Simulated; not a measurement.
# Ge2Fe4O8, PBE +U: a self-consistent calculation at fixed positions

Program: an electronic-structure code (development build), plane waves with its own PAW datasets. The cell is strained, with displaced atoms. It was generated, and needn't be a real material.

## Input

Lengths are in Å, energies in eV and positions fractional. Keys for the starting density, mixing and convergence are left out.

```yaml
crystal:
  lattice:
    - [-0.029898, 4.134596, 4.152796]
    - [4.152039, -0.024743, 4.147641]
    - [4.14125, 4.118652, -0.013954]
  atoms:
    - { symbol: Ge, position: [0.09577, 0.133025, 0.120393], spin: 0.0 }
    - { symbol: Ge, position: [0.837589, 0.920856, 0.874002], spin: 0.0 }
    - { symbol: Fe, position: [0.48492, 0.500858, 0.506969], spin: 4.0 }
    - { symbol: Fe, position: [0.002476, 0.498046, 0.513568], spin: 4.0 }
    - { symbol: Fe, position: [0.502024, 0.488801, 0.001339], spin: -4.0 }
    - { symbol: Fe, position: [0.491824, 0.010039, 0.515347], spin: -4.0 }
    - { symbol: O, position: [0.232652, 0.246247, 0.261649], spin: 0.0 }
    - { symbol: O, position: [0.257825, 0.7559, 0.728783], spin: 0.0 }
    - { symbol: O, position: [0.254292, 0.234886, 0.751416], spin: 0.0 }
    - { symbol: O, position: [0.766372, 0.216057, 0.752715], spin: 0.0 }
    - { symbol: O, position: [0.754834, 0.259518, 0.229298], spin: 0.0 }
    - { symbol: O, position: [0.754893, 0.743618, 0.750101], spin: 0.0 }
    - { symbol: O, position: [0.249917, 0.762221, 0.232926], spin: 0.0 }
    - { symbol: O, position: [0.756157, 0.755466, 0.250344], spin: 0.0 }
kpoints:
  mp_grid: { grid: [4, 4, 4], shift: [0.5, 0.5, 0.5] }
magnetization:
  spin_polarized: true
scf:
  occupations: { method: fermi_dirac }
hamiltonian:
  pseudopotentials: { kind: paw }
  xc: pbe
  hubbard:
    projectors: all-electron-ortho-atomic
    sites: [{ species: Fe, l: d, u_eff: 3.85 }]
basis:
  ecutwfc: 420
```

## Result

- Free energy: -31040.6569 eV per cell, -2217.1898 eV per atom (its zero depends on the PAW datasets)
- Energy extrapolated to zero smearing: -31040.6569 eV per cell
- Valence electrons: 140
- k-points at the start of the run: 32
- Spin: collinear
- Total spin moment of the cell: about 0.0 μB

Electrons near each atom are the smooth valence density's integral over a sphere (radii in Å: Ge 1.40, Fe 1.40, O 0.95). The spheres may overlap, only waves up to 11 Å⁻¹ are summed, and the values aren't ionic charges. The spin moments are the program's own, from other spheres that don't overlap.

| Atom | Electrons | Spin moment, μB |
|---|---|---|
| Ge 1 | 14.94 | 0.00 |
| Ge 2 | 15.62 | 0.00 |
| Fe 3 | 15.58 | 3.31 |
| Fe 4 | 15.68 | 3.34 |
| Fe 5 | 15.63 | -3.32 |
| Fe 6 | 15.83 | -3.26 |
| O 7 | 5.74 | -0.04 |
| O 8 | 5.73 | -0.03 |
| O 9 | 5.86 | 0.03 |
| O 10 | 6.19 | 0.02 |
| O 11 | 5.92 | -0.04 |
| O 12 | 5.78 | -0.03 |
| O 13 | 5.77 | 0.04 |
| O 14 | 5.74 | 0.03 |

Long-wave Fourier components of the smooth valence density, as its integral over the cell times exp(-iG·r), in electrons:

| h k l | d, Å | Re | Im |
|---|---|---|---|
| 1 0 0 | 4.814 | -10.4 | 1.18 |
| 0 1 0 | 4.807 | -7.32 | -4.68 |
| 0 0 1 | 4.790 | -10.4 | 3.24 |
| 1 1 1 | 4.769 | 12.7 | -3.41 |
| 0 1 1 | 4.161 | 2.85 | -0.13 |
| 1 1 0 | 4.157 | 1.93 | 0.74 |
| 1 0 1 | 4.139 | -0.28 | 2.20 |
| 1 -1 0 | 2.949 | 17.5 | 6.58 |
| 1 0 -1 | 2.948 | 18.4 | 7.69 |
| 0 1 -1 | 2.936 | 18.3 | -4.68 |
| 1 2 1 | 2.934 | -18.4 | 1.68 |
| 2 1 1 | 2.930 | -18.3 | -3.35 |
| 1 1 2 | 2.920 | -18.1 | 0.68 |
| 1 -1 -1 | 2.517 | 33.0 | 5.15 |

This state isn't known to be the ground state.
